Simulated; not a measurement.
# Ca2CuAs3, a composed functional: a self-consistent calculation at fixed positions

Program: an electronic-structure code (development build), plane waves with its own PAW datasets. The cell is a known structure type with other elements put in, at an estimated volume. It was generated, and needn't be a real material.

## Input

Lengths are in Å, energies in eV and positions fractional. Keys for the starting density, mixing and convergence are left out.

```yaml
crystal:
  lattice:
    - [0.0, 0.0, 3.710018]
    - [0.0, -4.301982, 0.0]
    - [6.966388, 2.150991, -1.855009]
  atoms:
    - { symbol: Ca, position: [0.65, 0.15, 0.3] }
    - { symbol: Ca, position: [0.35, 0.85, 0.7] }
    - { symbol: Cu, position: [0.0, 0.5, 0.0] }
    - { symbol: As, position: [0.84, 0.34, 0.68] }
    - { symbol: As, position: [0.16, 0.66, 0.32] }
    - { symbol: As, position: [0.0, 0.0, 0.0] }
kpoints:
  mp_grid: { grid: [3, 3, 2], shift: [0, 0, 0] }
magnetization:
  spin_polarized: false
scf:
  occupations: { method: fermi_dirac }
hamiltonian:
  pseudopotentials: { kind: paw }
  xc:
    exchange: pbe
    correlation: pbe
    exx: { coeff: 0.379, omega: 0.213 }
basis:
  ecutwfc: 420
```

## Result

The hybrid ran on the mesh above. Its free energy and density were then corrected to a 5×5×3 mesh, by adding the change that a PBE run showed between the two meshes.

- Free energy: -24834.7160 eV per cell, -4139.1193 eV per atom (its zero depends on the PAW datasets)
- Valence electrons: 84
- k-points at the start of the run: 10
- Spin: not polarised

Electrons near each atom are the smooth valence density's integral over a sphere (radii in Å: Ca 1.40, Cu 1.40, As 1.40). The spheres may overlap, only waves up to 11 Å⁻¹ are summed, and the values aren't ionic charges.

| Atom | Electrons |
|---|---|
| Ca 1 | 8.69 |
| Ca 2 | 8.69 |
| Cu 3 | 19.43 |
| As 4 | 14.32 |
| As 5 | 14.32 |
| As 6 | 14.54 |

Long-wave Fourier components of the smooth valence density, as its integral over the cell times exp(-iG·r), in electrons:

| h k l | d, Å | Re | Im |
|---|---|---|---|
| 0 0 1 | 6.966 | 14.5 | 0.00 |
| 0 1 0 | 4.111 | -8.96 | 0.00 |
| 0 1 -1 | 4.111 | -8.96 | 0.00 |
| 1 0 0 | 3.585 | 31.1 | 0.00 |
| 1 0 -1 | 3.585 | 31.1 | 0.00 |
| 0 0 2 | 3.483 | 2.28 | 0.00 |
| 0 1 1 | 3.156 | 5.17 | 0.00 |
| 0 1 -2 | 3.156 | 5.16 | 0.00 |
| 1 0 1 | 2.899 | 15.0 | 0.00 |
| 1 0 -2 | 2.899 | 15.0 | 0.00 |
| 1 1 -1 | 2.809 | -34.4 | 0.00 |
| 1 -1 0 | 2.809 | -34.4 | 0.00 |
| 1 1 0 | 2.606 | 6.17 | 0.00 |
| 1 1 -2 | 2.606 | 6.16 | 0.00 |

This state isn't known to be the ground state.
